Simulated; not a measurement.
# Eu4Ir8, PBE: a self-consistent calculation at fixed positions

Program: an electronic-structure code (development build), plane waves with its own PAW datasets. The cell is a known structure type with other elements put in, then strained and with its atoms displaced. It was generated, and needn't be a real material.

## Input

Lengths are in Å, energies in eV and positions fractional. Keys for the starting density, mixing and convergence are left out.

```yaml
crystal:
  lattice:
    - [3.08687, 5.351717, -0.007198]
    - [-3.087066, 5.35183, -0.005515]
    - [-0.002723, -0.01187, 9.953675]
  atoms:
    - { symbol: Eu, position: [0.274739, 0.348174, 0.056556] }
    - { symbol: Eu, position: [0.668632, 0.682837, 0.5356] }
    - { symbol: Eu, position: [0.348317, 0.357132, 0.423767] }
    - { symbol: Eu, position: [0.69344, 0.74521, 0.939974] }
    - { symbol: Ir, position: [0.984051, 0.97008, 0.985162] }
    - { symbol: Ir, position: [0.003689, 0.011025, 0.537681] }
    - { symbol: Ir, position: [0.893708, 0.792415, 0.263109] }
    - { symbol: Ir, position: [0.115578, 0.738977, 0.750549] }
    - { symbol: Ir, position: [0.403891, 0.772124, 0.238044] }
    - { symbol: Ir, position: [0.173063, 0.17869, 0.709132] }
    - { symbol: Ir, position: [0.816762, 0.405219, 0.273208] }
    - { symbol: Ir, position: [0.625755, 0.20846, 0.75914] }
kpoints:
  mp_grid: { grid: [4, 4, 2], shift: [0.0, 0.0, 0.0] }
magnetization:
  spin_polarized: false
scf:
  occupations: { method: fermi_dirac }
  lower_state_search: "off"
hamiltonian:
  pseudopotentials: { kind: paw }
  xc: pbe
basis:
  ecutwfc: 420
```

## Result

- Free energy: -130516.2932 eV per cell, -10876.3578 eV per atom (its zero depends on the PAW datasets)
- Energy extrapolated to zero smearing: -130514.3841 eV per cell
- Valence electrons: 204
- k-points at the start of the run: 20
- Spin: not polarised

Electrons near each atom are the smooth valence density's integral over a sphere (radii in Å: Eu 1.40, Ir 1.40). The spheres may overlap, only waves up to 11 Å⁻¹ are summed, and the values aren't ionic charges.

| Atom | Electrons |
|---|---|
| Eu 1 | 14.61 |
| Eu 2 | 14.62 |
| Eu 3 | 14.60 |
| Eu 4 | 14.69 |
| Ir 5 | 15.58 |
| Ir 6 | 15.67 |
| Ir 7 | 15.55 |
| Ir 8 | 15.62 |
| Ir 9 | 15.63 |
| Ir 10 | 15.60 |
| Ir 11 | 15.71 |
| Ir 12 | 15.48 |

Long-wave Fourier components of the smooth valence density, as its integral over the cell times exp(-iG·r), in electrons:

| h k l | d, Å | Re | Im |
|---|---|---|---|
| 0 0 1 | 9.954 | -5.12 | 1.52 |
| 1 1 0 | 5.352 | 4.11 | 7.89 |
| 0 1 0 | 5.348 | 8.53 | 13.5 |
| 1 0 0 | 5.348 | 19.4 | 3.03 |
| 0 0 2 | 4.977 | -15.1 | 0.95 |
| 1 1 -1 | 4.718 | 5.62 | 4.43 |
| 1 0 -1 | 4.714 | -5.19 | -7.37 |
| 0 1 -1 | 4.713 | -9.31 | -16.8 |
| 0 1 1 | 4.710 | 20.0 | 29.8 |
| 1 1 1 | 4.709 | -18.1 | 18.9 |
| 1 0 1 | 4.708 | 9.96 | 7.05 |
| 1 1 -2 | 3.649 | 2.26 | 4.37 |
| 1 0 -2 | 3.646 | 14.1 | 8.38 |
| 0 1 -2 | 3.645 | 11.5 | 6.90 |

This state isn't known to be the ground state.
